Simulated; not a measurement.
# As4KISe6, LDA with spin-orbit coupling: a self-consistent calculation at fixed positions

Program: an electronic-structure code (development build), plane waves with its own PAW datasets. The cell is a known structure type with other elements put in, at an estimated volume. It was generated, and needn't be a real material.

## Input

Lengths are in Å, energies in eV and positions fractional. Keys for the starting density, mixing and convergence are left out.

```yaml
crystal:
  lattice:
    - [6.209502, 0.0, 0.0]
    - [-3.104751, 5.377591, 0.0]
    - [0.0, 0.0, 10.514027]
  atoms:
    - { symbol: As, position: [0.33333, 0.66667, 0.29528] }
    - { symbol: As, position: [0.66667, 0.33333, 0.29528] }
    - { symbol: As, position: [0.33333, 0.66667, 0.70472] }
    - { symbol: As, position: [0.66667, 0.33333, 0.70472] }
    - { symbol: K, position: [0.0, 0.0, 0.0] }
    - { symbol: I, position: [0.0, 0.0, 0.5] }
    - { symbol: Se, position: [0.5, 0.5, 0.1861] }
    - { symbol: Se, position: [0.0, 0.5, 0.1861] }
    - { symbol: Se, position: [0.5, 0.0, 0.1861] }
    - { symbol: Se, position: [0.5, 0.5, 0.8139] }
    - { symbol: Se, position: [0.5, 0.0, 0.8139] }
    - { symbol: Se, position: [0.0, 0.5, 0.8139] }
kpoints:
  mp_grid: { grid: [4, 4, 2], shift: [0.0, 0.0, 0.5] }
magnetization:
  noncollinear: true
  spin_orbit: true
scf:
  occupations: { method: fermi_dirac, width: 0.0124 }
hamiltonian:
  pseudopotentials: { kind: paw_fr }
  xc: lda
basis:
  ecutwfc: 420
```

## Result

- Free energy: -60245.2881 eV per cell, -5020.4407 eV per atom (its zero depends on the PAW datasets)
- Energy extrapolated to zero smearing: -60245.2879 eV per cell
- Valence electrons: 182
- k-points at the start of the run: 4
- Spin: spinor wavefunctions, with every site's spin moment under 0.01 μB

Electrons near each atom are the smooth valence density's integral over a sphere (radii in Å: As 1.40, K 1.40, I 1.40, Se 1.40). The spheres may overlap, only waves up to 11 Å⁻¹ are summed, and the values aren't ionic charges.

| Atom | Electrons |
|---|---|
| As 1 | 14.88 |
| As 2 | 14.88 |
| As 3 | 14.88 |
| As 4 | 14.88 |
| K 5 | 7.80 |
| I 6 | 15.00 |
| Se 7 | 15.60 |
| Se 8 | 15.60 |
| Se 9 | 15.60 |
| Se 10 | 15.60 |
| Se 11 | 15.60 |
| Se 12 | 15.60 |

Long-wave Fourier components of the smooth valence density, as its integral over the cell times exp(-iG·r), in electrons:

| h k l | d, Å | Re | Im |
|---|---|---|---|
| 0 0 1 | 10.514 | 12.0 | 0.00 |
| 0 1 0 | 5.378 | -32.2 | 0.00 |
| 1 0 0 | 5.378 | -32.2 | 0.00 |
| 1 -1 0 | 5.378 | -32.2 | 0.00 |
| 0 0 2 | 5.257 | -79.5 | 0.00 |
| 0 1 1 | 4.788 | -10.4 | 0.00 |
| 0 1 -1 | 4.788 | -10.4 | 0.00 |
| 1 0 1 | 4.788 | -10.4 | 0.00 |
| 1 0 -1 | 4.788 | -10.4 | 0.00 |
| 1 -1 1 | 4.788 | -10.4 | 0.00 |
| 1 -1 -1 | 4.788 | -10.4 | 0.00 |
| 0 1 2 | 3.759 | 54.0 | 0.00 |
| 0 1 -2 | 3.759 | 54.0 | 0.00 |
| 1 0 2 | 3.759 | 54.0 | 0.00 |

This state isn't known to be the ground state.
